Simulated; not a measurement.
# Cl4Rb2Mn, r2SCAN with spin-orbit coupling: a self-consistent calculation at fixed positions

Program: an electronic-structure code (development build), plane waves with its own PAW datasets. The cell is strained, with displaced atoms. It was generated, and needn't be a real material.

## Input

Lengths are in Å, energies in eV and positions fractional. Keys for the starting density, mixing and convergence are left out.

```yaml
crystal:
  lattice:
    - [0.035971, 5.236825, 0.113655]
    - [5.207497, 0.035971, -0.036166]
    - [2.679529, 2.454774, -8.001774]
  atoms:
    - { symbol: Cl, position: [0.149785, 0.15428, 0.687517] }
    - { symbol: Cl, position: [0.842104, 0.841493, 0.309482] }
    - { symbol: Rb, position: [0.349973, 0.356446, 0.287469] }
    - { symbol: Rb, position: [0.645803, 0.646837, 0.706482] }
    - { symbol: Cl, position: [0.506162, 0.00548, 0.990663] }
    - { symbol: Cl, position: [0.000622, 0.50321, 4.3e-05] }
    - { symbol: Mn, position: [0.992555, 0.993844, 0.000221], spin: 4.5, spin_axis: [-0.93276, 0.15166, 0.32705] }
kpoints:
  mp_grid: { grid: [4, 4, 3], shift: [0.0, 0.5, 0.0] }
magnetization:
  noncollinear: true
  spin_orbit: true
scf:
  occupations: { method: fermi_dirac, width: 0.065 }
hamiltonian:
  pseudopotentials: { kind: paw_fr }
  xc: r2scan
basis:
  ecutwfc: 500
```

## Result

- Free energy: -14797.4231 eV per cell, -2113.9176 eV per atom (its zero depends on the PAW datasets)
- Energy extrapolated to zero smearing: -14797.4231 eV per cell
- Valence electrons: 61
- k-points at the start of the run: 48
- Spin: spinor wavefunctions
- Total spin moment of the cell: about (-4.7, 0.8, 1.6) μB

Electrons near each atom are the smooth valence density's integral over a sphere (radii in Å: Cl 1.28, Rb 1.40, Mn 1.40). The spheres may overlap, only waves up to 11 Å⁻¹ are summed, and the values aren't ionic charges. The spin moments are the program's own, under a smooth weight round each atom that overlaps its neighbours', so an atom can show some of a neighbour's spin and they needn't add up to the total.

| Atom | Electrons | Spin moment (x, y, z), μB |
|---|---|---|
| Cl 1 | 6.23 | -0.04, 0.01, 0.01 |
| Cl 2 | 6.24 | -0.05, 0.01, 0.02 |
| Rb 3 | 7.44 | 0.00, 0.00, 0.00 |
| Rb 4 | 7.44 | 0.00, 0.00, 0.00 |
| Cl 5 | 6.26 | -0.07, 0.01, 0.02 |
| Cl 6 | 6.26 | -0.07, 0.01, 0.03 |
| Mn 7 | 13.77 | -3.99, 0.65, 1.40 |

Long-wave Fourier components of the smooth valence density, as the integral over the cell of the density times exp(-iG·r), in electrons:

| h k l | d, Å | Re | Im |
|---|---|---|---|
| 0 0 1 | 8.034 | 18.1 | 0.25 |
| 1 0 0 | 5.042 | 11.3 | 0.85 |
| 0 1 1 | 4.974 | 11.0 | 0.81 |
| 0 1 0 | 4.932 | 10.9 | 0.57 |
| 1 0 1 | 4.912 | 10.7 | 0.40 |
| 0 0 2 | 4.017 | 4.54 | 0.01 |
| 1 0 -1 | 3.829 | 12.3 | 0.80 |
| 0 1 2 | 3.761 | 12.1 | 0.87 |
| 1 1 1 | 3.717 | 21.9 | 1.82 |
| 0 1 -1 | 3.706 | 12.0 | -0.18 |
| 1 -1 0 | 3.665 | 21.7 | 0.39 |
| 1 0 2 | 3.662 | 11.9 | 0.22 |
| 1 1 0 | 3.401 | -3.09 | 1.23 |
| 1 -1 -1 | 3.388 | -2.93 | 0.28 |

This state isn't known to be the ground state.
